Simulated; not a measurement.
# Te2, HSE06: a self-consistent calculation at fixed positions

Program: an electronic-structure code (development build), plane waves with its own PAW datasets. The cell is a crystal's, with a point defect. It was generated, and needn't be a real material.

## Input

Lengths are in Å, energies in eV and positions fractional. Keys for the starting density, mixing and convergence are left out.

```yaml
crystal:
  lattice:
    - [4.450519, -0.026886, -0.047568]
    - [-2.248543, 3.894349, 0.007667]
    - [-0.063268, -0.024753, 5.839401]
  atoms:
    - { symbol: Te, position: [0.336377, 0.957304, 0.311439] }
    - { symbol: Te, position: [0.964447, 0.200102, 0.601068] }
kpoints:
  mp_grid: { grid: [3, 3, 2], shift: [0, 0, 0] }
magnetization:
  spin_polarized: false
scf:
  occupations: { method: fermi_dirac }
hamiltonian:
  pseudopotentials: { kind: paw }
  xc: hse06
basis:
  ecutwfc: 420
```

## Result

The hybrid ran on the mesh above. Its free energy and density were then corrected to a 5×5×3 mesh, by adding the change that a PBE run showed between the two meshes.

- Free energy: -13967.4882 eV per cell, -6983.7441 eV per atom (its zero depends on the PAW datasets)
- Valence electrons: 32
- k-points at the start of the run: 10
- Spin: not polarised

Electrons near each atom are the smooth valence density's integral over a sphere (radii in Å: Te 1.40). The spheres may overlap, only waves up to 11 Å⁻¹ are summed, and the values aren't ionic charges.

| Atom | Electrons |
|---|---|
| Te 1 | 13.90 |
| Te 2 | 13.90 |

Long-wave Fourier components of the smooth valence density, as its integral over the cell times exp(-iG·r), in electrons:

| h k l | d, Å | Re | Im |
|---|---|---|---|
| 0 0 1 | 5.838 | -16.0 | -4.51 |
| 0 1 0 | 3.881 | 14.2 | -7.67 |
| 1 -1 0 | 3.881 | -7.14 | 3.45 |
| 1 0 0 | 3.840 | 5.12 | -7.09 |
| 1 -1 -1 | 3.254 | 14.4 | -12.7 |
| 0 1 -1 | 3.245 | -13.9 | 13.5 |
| 1 0 -1 | 3.243 | 3.33 | -9.10 |
| 0 1 1 | 3.219 | 1.81 | -0.41 |
| 1 -1 1 | 3.210 | -10.2 | 1.80 |
| 1 0 1 | 3.175 | -14.9 | 11.8 |
| 0 0 2 | 2.919 | -3.73 | -2.29 |
| 1 0 -2 | 2.350 | -1.09 | 14.4 |
| 1 -1 -2 | 2.349 | -6.47 | 10.1 |
| 0 1 -2 | 2.342 | 3.59 | -6.17 |

This state isn't known to be the ground state.
